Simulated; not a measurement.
# Mo4Li4S8, PBE: a self-consistent calculation at fixed positions

Program: an electronic-structure code (development build), plane waves with its own PAW datasets. The cell is a slab in vacuum. It was generated, and needn't be a real material.

## Input

Lengths are in Å, energies in eV and positions fractional. Keys for the starting density, mixing and convergence are left out.

```yaml
crystal:
  lattice:
    - [6.532997, 0.0, 0.0]
    - [-2.839644, 8.800445, 0.0]
    - [0.0, 0.0, 18.86290745]
  atoms:
    - { symbol: Mo, position: [0.412058, 0.177977, 0.57413389] }
    - { symbol: Mo, position: [0.911101, 0.138299, 0.54951142] }
    - { symbol: Li, position: [0.924088, 0.653482, 0.55400939] }
    - { symbol: Li, position: [0.422929, 0.648807, 0.53878877] }
    - { symbol: Mo, position: [0.8528, 0.43831, 0.42562096] }
    - { symbol: Mo, position: [0.251499, 0.342502, 0.45079857] }
    - { symbol: S, position: [0.578167, 0.49571, 0.518571] }
    - { symbol: S, position: [0.753941, 0.817369, 0.57823039] }
    - { symbol: S, position: [0.964905, 0.695613, 0.42806358] }
    - { symbol: S, position: [0.15452, 0.083657, 0.43484961] }
    - { symbol: S, position: [0.981135, 0.469281, 0.54199171] }
    - { symbol: S, position: [0.358832, 0.840824, 0.58002193] }
    - { symbol: S, position: [0.385141, 0.66124, 0.41997807] }
    - { symbol: S, position: [0.707233, 0.111634, 0.44718172] }
    - { symbol: Li, position: [0.207564, 0.871076, 0.44003951] }
    - { symbol: Li, position: [0.835812, 0.928538, 0.43457337] }
kpoints:
  mp_grid: { grid: [3, 2, 1], shift: [0.5, 0.5, 0.0] }
magnetization:
  spin_polarized: false
scf:
  occupations: { method: fermi_dirac }
hamiltonian:
  pseudopotentials: { kind: paw }
  xc: pbe
basis:
  ecutwfc: 420
efield:
  axis: 3
  dipole_correction: true
```

## Result

- Free energy: -27851.4418 eV per cell, -1740.7151 eV per atom (its zero depends on the PAW datasets)
- Energy extrapolated to zero smearing: -27851.1141 eV per cell
- Valence electrons: 116
- k-points at the start of the run: 3
- Spin: not polarised

Electrons near each atom are the smooth valence density's integral over a sphere (radii in Å: Mo 1.40, Li 1.40, S 1.32). The spheres may overlap, only waves up to 11 Å⁻¹ are summed, and the values aren't ionic charges.

| Atom | Electrons |
|---|---|
| Mo 1 | 12.02 |
| Mo 2 | 12.25 |
| Li 3 | 3.81 |
| Li 4 | 3.80 |
| Mo 5 | 12.49 |
| Mo 6 | 12.36 |
| S 7 | 5.33 |
| S 8 | 5.12 |
| S 9 | 5.45 |
| S 10 | 5.44 |
| S 11 | 5.39 |
| S 12 | 5.07 |
| S 13 | 5.10 |
| S 14 | 5.32 |
| Li 15 | 3.62 |
| Li 16 | 3.26 |

Long-wave Fourier components of the smooth valence density, as the integral over the cell of the density times exp(-iG·r), in electrons:

| h k l | d, Å | Re | Im |
|---|---|---|---|
| 0 0 1 | 18.863 | -105 | -2.38 |
| 0 0 2 | 9.431 | 76.0 | 4.00 |
| 0 1 0 | 8.800 | -5.27 | -17.2 |
| 0 1 1 | 7.975 | 5.80 | 25.8 |
| 0 1 -1 | 7.975 | 4.74 | 7.29 |
| 0 1 2 | 6.434 | -6.08 | -30.0 |
| 0 1 -2 | 6.434 | -4.35 | 0.81 |
| 0 0 3 | 6.288 | -38.6 | -4.36 |
| 1 0 0 | 6.217 | 9.06 | -0.26 |
| 1 -1 0 | 6.024 | 1.49 | 0.77 |
| 1 0 1 | 5.905 | -9.40 | -6.56 |
| 1 0 -1 | 5.905 | -7.84 | 6.82 |
| 1 -1 1 | 5.739 | -1.75 | -0.09 |
| 1 -1 -1 | 5.739 | -2.29 | -2.74 |

This state isn't known to be the ground state.
